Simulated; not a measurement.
# Bi4Fe4O12, PBE +U: a self-consistent calculation at fixed positions

Program: an electronic-structure code (development build), plane waves with its own PAW datasets. The cell matches entry 2102914 of the Crystallography Open Database, at 0.983 times its volume per atom.

## Input

Lengths are in Å, energies in eV and positions fractional. Keys for the starting density, mixing and convergence are left out.

```yaml
crystal:
  lattice:
    - [0.0, 3.21375355, 9.23911398]
    - [5.56636924, 0.0, 0.0]
    - [0.0, -3.21374361, 4.61955699]
  atoms:
    - { symbol: Bi, position: [0.0, 0.0, 0.0] }
    - { symbol: Bi, position: [0.5, 0.5, 0.0] }
    - { symbol: Bi, position: [0.0, 0.5, 0.5] }
    - { symbol: Bi, position: [0.5, 0.0, 0.5] }
    - { symbol: Fe, position: [0.22155, 0.0, 0.22155] }
    - { symbol: Fe, position: [0.72155, 0.5, 0.22155] }
    - { symbol: Fe, position: [0.22155, 0.5, 0.72155] }
    - { symbol: Fe, position: [0.72155, 0.0, 0.72155] }
    - { symbol: O, position: [0.46214, 0.93985, 0.93589] }
    - { symbol: O, position: [0.96214, 0.43985, 0.93589] }
    - { symbol: O, position: [0.16894, 0.76695, 0.52229] }
    - { symbol: O, position: [0.66894, 0.26695, 0.52229] }
    - { symbol: O, position: [0.22909, 0.2932, 0.40199] }
    - { symbol: O, position: [0.72909, 0.7932, 0.40199] }
    - { symbol: O, position: [0.22909, 0.2068, 0.90199] }
    - { symbol: O, position: [0.72909, 0.7068, 0.90199] }
    - { symbol: O, position: [0.46214, 0.56015, 0.43589] }
    - { symbol: O, position: [0.96214, 0.06015, 0.43589] }
    - { symbol: O, position: [0.16894, 0.73305, 0.02229] }
    - { symbol: O, position: [0.66894, 0.23305, 0.02229] }
kpoints:
  mp_grid: { grid: [3, 3, 4], shift: [0.5, 0.5, 0.5] }
magnetization:
  spin_polarized: true
scf:
  occupations: { method: fermi_dirac }
hamiltonian:
  pseudopotentials: { kind: paw }
  xc: pbe
  hubbard:
    projectors: atomic
    sites:
      - { species: Fe, l: d, u_eff: 5.33 }
      - { species: O, l: p, u_eff: 5.83 }
basis:
  ecutwfc: 420
```

## Result

- Free energy: -74286.4817 eV per cell, -3714.3241 eV per atom (its zero depends on the PAW datasets)
- Energy extrapolated to zero smearing: -74286.4817 eV per cell
- Valence electrons: 196
- k-points at the start of the run: 18 (the crystal's symmetry wasn't imposed)
- Spin: collinear
- Total spin moment of the cell: about 0.0 μB

Electrons near each atom are the smooth valence density's integral over a sphere (radii in Å: Bi 1.40, Fe 1.40, O 0.95). The spheres may overlap, only waves up to 11 Å⁻¹ are summed, and the values aren't ionic charges. The spin moments are the program's own, from other spheres that don't overlap.

| Atom | Electrons | Spin moment, μB |
|---|---|---|
| Bi 1 | 12.56 | 0.00 |
| Bi 2 | 12.56 | 0.00 |
| Bi 3 | 12.56 | 0.00 |
| Bi 4 | 12.56 | 0.00 |
| Fe 5 | 15.76 | 3.98 |
| Fe 6 | 15.76 | 3.98 |
| Fe 7 | 15.76 | -3.98 |
| Fe 8 | 15.76 | -3.98 |
| O 9 | 5.78 | 0.03 |
| O 10 | 5.78 | 0.03 |
| O 11 | 5.78 | 0.03 |
| O 12 | 5.78 | 0.03 |
| O 13 | 5.78 | 0.03 |
| O 14 | 5.78 | 0.03 |
| O 15 | 5.78 | -0.03 |
| O 16 | 5.78 | -0.03 |
| O 17 | 5.78 | -0.03 |
| O 18 | 5.78 | -0.03 |
| O 19 | 5.78 | -0.03 |
| O 20 | 5.78 | -0.03 |

Long-wave Fourier components of the smooth valence density, as its integral over the cell times exp(-iG·r), in electrons:

| h k l | d, Å | Re | Im |
|---|---|---|---|
| 2 0 0 | 3.957 | -20.3 | -31.1 |
| 1 1 1 | 3.957 | -20.3 | -31.1 |
| 1 -1 1 | 3.957 | -20.3 | -31.1 |
| 3 1 1 | 2.813 | 52.2 | 15.8 |
| 3 -1 1 | 2.813 | 52.2 | 15.8 |
| 2 0 2 | 2.813 | 52.2 | 15.8 |
| 1 1 -1 | 2.783 | 52.0 | 0.00 |
| 1 -1 -1 | 2.783 | 52.0 | 0.00 |
| 0 2 0 | 2.783 | 52.0 | 0.00 |
| 3 1 0 | 2.384 | 16.6 | -13.7 |
| 3 -1 0 | 2.384 | -16.6 | 13.7 |
| 1 1 2 | 2.384 | 16.6 | -13.7 |
| 1 -1 2 | 2.384 | -16.6 | 13.7 |
| 2 2 1 | 2.384 | -16.6 | 13.7 |

This state isn't known to be the ground state.
